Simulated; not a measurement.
# Sr2Ni2O4, r2SCAN with spin-orbit coupling: a self-consistent calculation at fixed positions

Program: an electronic-structure code (development build), plane waves with its own PAW datasets. The cell matches entry 2002309 of the Crystallography Open Database, at 1.040 times its volume per atom.

## Input

Lengths are in Å, energies in eV and positions fractional. Keys for the starting density, mixing and convergence are left out.

```yaml
crystal:
  lattice:
    - [3.628549, 0.0, 0.0]
    - [1.814275, -8.289629, 0.0]
    - [0.0, 0.0, -3.966984]
  atoms:
    - { symbol: Sr, position: [0.331, 0.338, 0.75] }
    - { symbol: Sr, position: [0.669, 0.662, 0.25] }
    - { symbol: Ni, position: [0.061, 0.878, 0.75], spin: 2, spin_axis: [0.0, 0.0, -1.0] }
    - { symbol: Ni, position: [0.939, 0.122, 0.25], spin: -2, spin_axis: [0.0, 0.0, -1.0] }
    - { symbol: O, position: [0.945, 0.11, 0.75] }
    - { symbol: O, position: [0.055, 0.89, 0.25] }
    - { symbol: O, position: [0.181, 0.638, 0.75] }
    - { symbol: O, position: [0.819, 0.362, 0.25] }
kpoints:
  mp_grid: { grid: [5, 2, 5], shift: [0.0, 0.0, 0.0] }
magnetization:
  noncollinear: true
  spin_orbit: true
scf:
  occupations: { method: fermi_dirac }
hamiltonian:
  pseudopotentials: { kind: paw_fr }
  xc: r2scan
basis:
  ecutwfc: 500
```

## Result

- Free energy: -21068.7101 eV per cell, -2633.5888 eV per atom (its zero depends on the PAW datasets)
- Energy extrapolated to zero smearing: -21068.6937 eV per cell
- Valence electrons: 80
- k-points at the start of the run: 30
- Spin: spinor wavefunctions, with every site's spin moment under 0.01 μB

Electrons near each atom are the smooth valence density's integral over a sphere (radii in Å: Sr 1.40, Ni 1.38, O 0.95). The spheres may overlap, only waves up to 11 Å⁻¹ are summed, and the values aren't ionic charges.

| Atom | Electrons |
|---|---|
| Sr 1 | 8.10 |
| Sr 2 | 8.10 |
| Ni 3 | 17.84 |
| Ni 4 | 17.84 |
| O 5 | 5.69 |
| O 6 | 5.69 |
| O 7 | 5.64 |
| O 8 | 5.64 |

Long-wave Fourier components of the smooth valence density, as its integral over the cell times exp(-iG·r), in electrons:

| h k l | d, Å | Re | Im |
|---|---|---|---|
| 0 1 0 | 8.290 | 17.0 | 0.00 |
| 0 2 0 | 4.145 | -4.31 | 0.00 |
| 0 1 1 | 3.578 | -11.9 | 0.00 |
| 0 1 -1 | 3.578 | 11.9 | 0.00 |
| 1 0 0 | 3.545 | 34.8 | 0.00 |
| 1 1 0 | 3.545 | 34.8 | 0.00 |
| 1 2 0 | 3.033 | 16.1 | 0.00 |
| 1 -1 0 | 3.033 | 16.1 | 0.00 |
| 0 2 1 | 2.866 | -16.9 | 0.00 |
| 0 2 -1 | 2.866 | 16.9 | 0.00 |
| 0 3 0 | 2.763 | -5.64 | 0.00 |
| 1 0 1 | 2.643 | 21.1 | 0.00 |
| 1 0 -1 | 2.643 | -21.1 | 0.00 |
| 1 1 1 | 2.643 | -21.1 | 0.00 |

This state isn't known to be the ground state.
